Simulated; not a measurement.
# As8Zn8, PBE: a self-consistent calculation at fixed positions

Program: an electronic-structure code (development build), plane waves with its own PAW datasets. The cell is strained, with displaced atoms. It was generated, and needn't be a real material.

## Input

Lengths are in Å, energies in eV and positions fractional. Keys for the starting density, mixing and convergence are left out.

```yaml
crystal:
  lattice:
    - [5.531495, 0.070646, -0.144257]
    - [0.090823, 7.048322, -0.329379]
    - [-0.192656, -0.342165, 7.827554]
  atoms:
    - { symbol: As, position: [0.156449, 0.037823, 0.104778] }
    - { symbol: As, position: [0.365796, 0.919867, 0.580071] }
    - { symbol: As, position: [0.591811, 0.413971, 0.908479] }
    - { symbol: As, position: [0.88108, 0.563695, 0.380912] }
    - { symbol: As, position: [0.871638, 0.926211, 0.891309] }
    - { symbol: As, position: [0.614101, 0.084486, 0.382441] }
    - { symbol: As, position: [0.378424, 0.58802, 0.121065] }
    - { symbol: As, position: [0.142581, 0.443799, 0.585232] }
    - { symbol: Zn, position: [0.538123, 0.641825, 0.639698] }
    - { symbol: Zn, position: [0.951862, 0.39001, 0.131327] }
    - { symbol: Zn, position: [0.011095, 0.895927, 0.37445] }
    - { symbol: Zn, position: [0.44542, 0.111911, 0.877376] }
    - { symbol: Zn, position: [0.447218, 0.385412, 0.363365] }
    - { symbol: Zn, position: [0.013045, 0.630684, 0.863425] }
    - { symbol: Zn, position: [0.987192, 0.160868, 0.641464] }
    - { symbol: Zn, position: [0.557359, 0.913611, 0.129985] }
kpoints:
  mp_grid: { grid: [3, 3, 3], shift: [0.0, 0.0, 0.5] }
magnetization:
  spin_polarized: false
scf:
  occupations: { method: cold, width: 0.0296 }
  lower_state_search: "off"
hamiltonian:
  pseudopotentials: { kind: paw }
  xc: pbe
basis:
  ecutwfc: 420
```

## Result

- Free energy: -65400.3750 eV per cell, -4087.5234 eV per atom (its zero depends on the PAW datasets)
- Energy extrapolated to zero smearing: -65400.3750 eV per cell
- Valence electrons: 216
- k-points at the start of the run: 14
- Spin: not polarised

Electrons near each atom are the smooth valence density's integral over a sphere (radii in Å: As 1.40, Zn 1.40). The spheres may overlap, only waves up to 11 Å⁻¹ are summed, and the values aren't ionic charges.

| Atom | Electrons |
|---|---|
| As 1 | 14.26 |
| As 2 | 14.25 |
| As 3 | 14.22 |
| As 4 | 14.31 |
| As 5 | 14.33 |
| As 6 | 14.30 |
| As 7 | 14.16 |
| As 8 | 14.37 |
| Zn 9 | 11.31 |
| Zn 10 | 11.33 |
| Zn 11 | 11.37 |
| Zn 12 | 11.43 |
| Zn 13 | 11.44 |
| Zn 14 | 11.36 |
| Zn 15 | 11.25 |
| Zn 16 | 11.64 |

Long-wave Fourier components of the smooth valence density, as its integral over the cell times exp(-iG·r), in electrons:

| h k l | d, Å | Re | Im |
|---|---|---|---|
| 0 0 1 | 7.796 | 0.13 | -6.09 |
| 0 1 0 | 7.026 | 1.71 | 1.61 |
| 1 0 0 | 5.525 | -3.30 | -4.23 |
| 0 1 -1 | 5.468 | 5.43 | 0.76 |
| 0 1 1 | 5.002 | 3.28 | 0.57 |
| 1 0 -1 | 4.616 | -4.80 | 1.64 |
| 1 0 1 | 4.407 | -2.00 | 7.39 |
| 1 1 0 | 4.391 | -3.86 | 2.47 |
| 1 -1 0 | 4.297 | -2.01 | -3.91 |
| 1 1 -1 | 3.991 | 7.80 | 2.71 |
| 0 0 2 | 3.898 | 16.8 | 2.49 |
| 1 -1 1 | 3.790 | 6.87 | -2.60 |
| 1 -1 -1 | 3.737 | 12.4 | -14.1 |
| 1 1 1 | 3.680 | 12.5 | 2.84 |

This state isn't known to be the ground state.
